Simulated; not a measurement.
# AsK, PBE: a self-consistent calculation at fixed positions

Program: an electronic-structure code (development build), plane waves with its own PAW datasets. The system is an isolated atom, molecule or cluster in a periodic box.

## Input

Lengths are in Å, energies in eV and positions fractional. Keys for the starting density, mixing and convergence are left out.

```yaml
crystal:
  lattice:
    - [6.436313, 0.0, 0.0]
    - [0.0, 11.712616, 0.0]
    - [0.0, 0.0, 9.849101]
  atoms:
    - { symbol: As, position: [0.349557, 0.498393, 0.905379] }
    - { symbol: K, position: [0.234433, 0.768733, 0.618342] }
kpoints:
  mp_grid: { grid: [1, 1, 1], shift: [0.0, 0.0, 0.0] }
magnetization:
  spin_polarized: false
scf:
  occupations: { method: fermi_dirac }
  lower_state_search: "off"
hamiltonian:
  pseudopotentials: { kind: paw }
  xc: pbe
basis:
  ecutwfc: 420
```

## Result

- Free energy: -6390.2760 eV per cell, -3195.1380 eV per atom (its zero depends on the PAW datasets)
- Energy extrapolated to zero smearing: -6390.1078 eV per cell
- Valence electrons: 24
- k-points at the start of the run: 1
- Spin: not polarised

Electrons near each atom are the smooth valence density's integral over a sphere (radii in Å: As 1.40, K 1.40). The spheres may overlap, only waves up to 11 Å⁻¹ are summed, and the values aren't ionic charges.

| Atom | Electrons |
|---|---|
| As 1 | 13.53 |
| K 2 | 7.76 |

Long-wave Fourier components of the smooth valence density, as its integral over the cell times exp(-iG·r), in electrons:

| h k l | d, Å | Re | Im |
|---|---|---|---|
| 0 1 0 | 11.713 | -14.0 | 8.01 |
| 0 0 1 | 9.849 | 6.26 | 13.7 |
| 0 1 1 | 7.538 | -17.5 | -13.0 |
| 0 1 -1 | 7.538 | -7.12 | 1.72 |
| 1 0 0 | 6.436 | -7.37 | -18.5 |
| 0 2 0 | 5.856 | 6.25 | 1.82 |
| 1 1 0 | 5.641 | 14.8 | 10.7 |
| 1 -1 0 | 5.641 | 0.92 | 9.25 |
| 1 0 1 | 5.388 | 3.87 | -7.56 |
| 1 0 -1 | 5.388 | -17.6 | 0.18 |
| 0 2 1 | 5.034 | 14.3 | 1.58 |
| 0 2 -1 | 5.034 | 16.5 | -3.59 |
| 0 0 2 | 4.925 | 5.18 | 4.93 |
| 1 1 1 | 4.895 | -4.63 | 17.4 |

This state isn't known to be the ground state.
